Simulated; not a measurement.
# CdCrF6, a composed functional: a self-consistent calculation at fixed positions

Program: an electronic-structure code (development build), plane waves with its own PAW datasets. The cell is strained, with displaced atoms. It was generated, and needn't be a real material.

## Input

Lengths are in Å, energies in eV and positions fractional. Keys for the starting density, mixing and convergence are left out.

```yaml
crystal:
  lattice:
    - [2.666746, 4.554716, -0.047106]
    - [-2.533265, 4.477651, -0.009416]
    - [-0.078896, -3.040576, 4.713494]
  atoms:
    - { symbol: Cd, position: [0.497595, 0.493784, 0.488584] }
    - { symbol: Cr, position: [0.006069, 0.993702, 0.004098] }
    - { symbol: F, position: [0.203671, 0.624568, 0.756086] }
    - { symbol: F, position: [0.918816, 0.221565, 0.773667] }
    - { symbol: F, position: [0.640483, 0.925598, 0.775319] }
    - { symbol: F, position: [0.787363, 0.362365, 0.2231] }
    - { symbol: F, position: [0.077531, 0.777807, 0.224012] }
    - { symbol: F, position: [0.36816, 0.084308, 0.227492] }
kpoints:
  mp_grid: { grid: [4, 4, 4], shift: [0.5, 0.0, 0.5] }
magnetization:
  spin_polarized: false
scf:
  occupations: { method: gaussian, width: 0.0138 }
  lower_state_search: "off"
hamiltonian:
  pseudopotentials: { kind: paw }
  xc: { exchange: { slater: 0.37, rpbe: 0.63 }, correlation: pbesol }
basis:
  ecutwfc: 420
```

## Result

- Free energy: -16368.0155 eV per cell, -2046.0019 eV per atom (its zero depends on the PAW datasets)
- Energy extrapolated to zero smearing: -16368.0136 eV per cell
- Valence electrons: 76
- k-points at the start of the run: 32
- Spin: not polarised

Electrons near each atom are the smooth valence density's integral over a sphere (radii in Å: Cd 1.40, Cr 1.40, F 0.96). The spheres may overlap, only waves up to 11 Å⁻¹ are summed, and the values aren't ionic charges.

| Atom | Electrons |
|---|---|
| Cd 1 | 18.56 |
| Cr 2 | 14.84 |
| F 3 | 6.66 |
| F 4 | 6.68 |
| F 5 | 6.68 |
| F 6 | 6.68 |
| F 7 | 6.70 |
| F 8 | 6.69 |

Long-wave Fourier components of the smooth valence density, as its integral over the cell times exp(-iG·r), in electrons:

| h k l | d, Å | Re | Im |
|---|---|---|---|
| 0 0 1 | 4.694 | 0.05 | -1.35 |
| 1 0 0 | 4.317 | 0.95 | -0.21 |
| 1 1 -1 | 4.314 | 0.28 | 0.42 |
| 0 1 0 | 4.249 | -0.41 | -0.90 |
| 1 0 -1 | 3.863 | 29.6 | -0.70 |
| 1 1 0 | 3.779 | 28.1 | 2.03 |
| 0 1 -1 | 3.750 | 29.1 | -0.12 |
| 1 1 -2 | 2.793 | 19.5 | -0.86 |
| 0 1 1 | 2.769 | 19.8 | 0.87 |
| 1 0 1 | 2.762 | 19.2 | 1.77 |
| 2 1 -1 | 2.639 | 7.54 | 0.46 |
| 1 -1 0 | 2.599 | 6.28 | -0.85 |
| 1 2 -1 | 2.572 | 6.21 | 0.84 |
| 1 0 -2 | 2.417 | -6.29 | 1.97 |

This state isn't known to be the ground state.
